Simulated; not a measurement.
# Ba4As4Zn2, PBE: a self-consistent calculation at fixed positions

Program: an electronic-structure code (development build), plane waves with its own PAW datasets. The cell is strained, with displaced atoms. It was generated, and needn't be a real material.

## Input

Lengths are in Å, energies in eV and positions fractional. Keys for the starting density, mixing and convergence are left out.

```yaml
crystal:
  lattice:
    - [-0.051395, 0.167007, 6.299851]
    - [6.819402, -3.348275, 3.009479]
    - [6.976138, 3.553489, -3.114761]
  atoms:
    - { symbol: Ba, position: [0.316862, 0.041836, 0.662638] }
    - { symbol: Ba, position: [0.713551, 0.942218, 0.352796] }
    - { symbol: Ba, position: [0.21972, 0.641969, 0.063495] }
    - { symbol: Ba, position: [0.787625, 0.349797, 0.934537] }
    - { symbol: As, position: [0.29023, 0.838763, 0.387708] }
    - { symbol: As, position: [0.697375, 0.213912, 0.585507] }
    - { symbol: As, position: [0.210406, 0.399405, 0.809583] }
    - { symbol: As, position: [0.808946, 0.592791, 0.197945] }
    - { symbol: Zn, position: [0.265248, 0.477494, 0.521391] }
    - { symbol: Zn, position: [0.735577, 0.508459, 0.493989] }
kpoints:
  mp_grid: { grid: [4, 3, 3], shift: [0.0, 0.5, 0.5] }
magnetization:
  spin_polarized: false
scf:
  occupations: { method: methfessel_paxton, width: 0.0118 }
  lower_state_search: "off"
hamiltonian:
  pseudopotentials: { kind: paw }
  xc: pbe
basis:
  ecutwfc: 420
```

## Result

- Free energy: -49869.8464 eV per cell, -4986.9846 eV per atom (its zero depends on the PAW datasets)
- Energy extrapolated to zero smearing: -49869.8464 eV per cell
- Valence electrons: 124
- k-points at the start of the run: 19
- Spin: not polarised

Electrons near each atom are the smooth valence density's integral over a sphere (radii in Å: Ba 1.40, As 1.40, Zn 1.40). The spheres may overlap, only waves up to 11 Å⁻¹ are summed, and the values aren't ionic charges.

| Atom | Electrons |
|---|---|
| Ba 1 | 7.37 |
| Ba 2 | 7.38 |
| Ba 3 | 7.37 |
| Ba 4 | 7.38 |
| As 5 | 14.07 |
| As 6 | 14.18 |
| As 7 | 14.10 |
| As 8 | 14.08 |
| Zn 9 | 11.34 |
| Zn 10 | 11.39 |

Long-wave Fourier components of the smooth valence density, as the integral over the cell of the density times exp(-iG·r), in electrons:

| h k l | d, Å | Re | Im |
|---|---|---|---|
| 0 1 1 | 6.895 | 27.4 | -0.79 |
| 0 0 1 | 6.363 | -29.2 | -0.61 |
| 0 1 0 | 6.208 | -28.6 | -2.74 |
| 1 0 -1 | 5.762 | -0.13 | 0.03 |
| 1 1 0 | 5.689 | -0.02 | -1.48 |
| 1 0 0 | 4.823 | -2.81 | -0.44 |
| 1 1 -1 | 4.581 | 2.49 | 1.40 |
| 1 1 1 | 3.966 | -25.9 | 1.35 |
| 1 -1 -1 | 3.938 | 23.5 | 2.40 |
| 0 1 2 | 3.907 | -17.7 | 0.83 |
| 1 0 -2 | 3.873 | -23.2 | 3.15 |
| 0 2 1 | 3.799 | -19.6 | -7.16 |
| 1 2 0 | 3.761 | 26.9 | -6.32 |
| 1 -1 -2 | 3.742 | -0.11 | -0.59 |

This state isn't known to be the ground state.
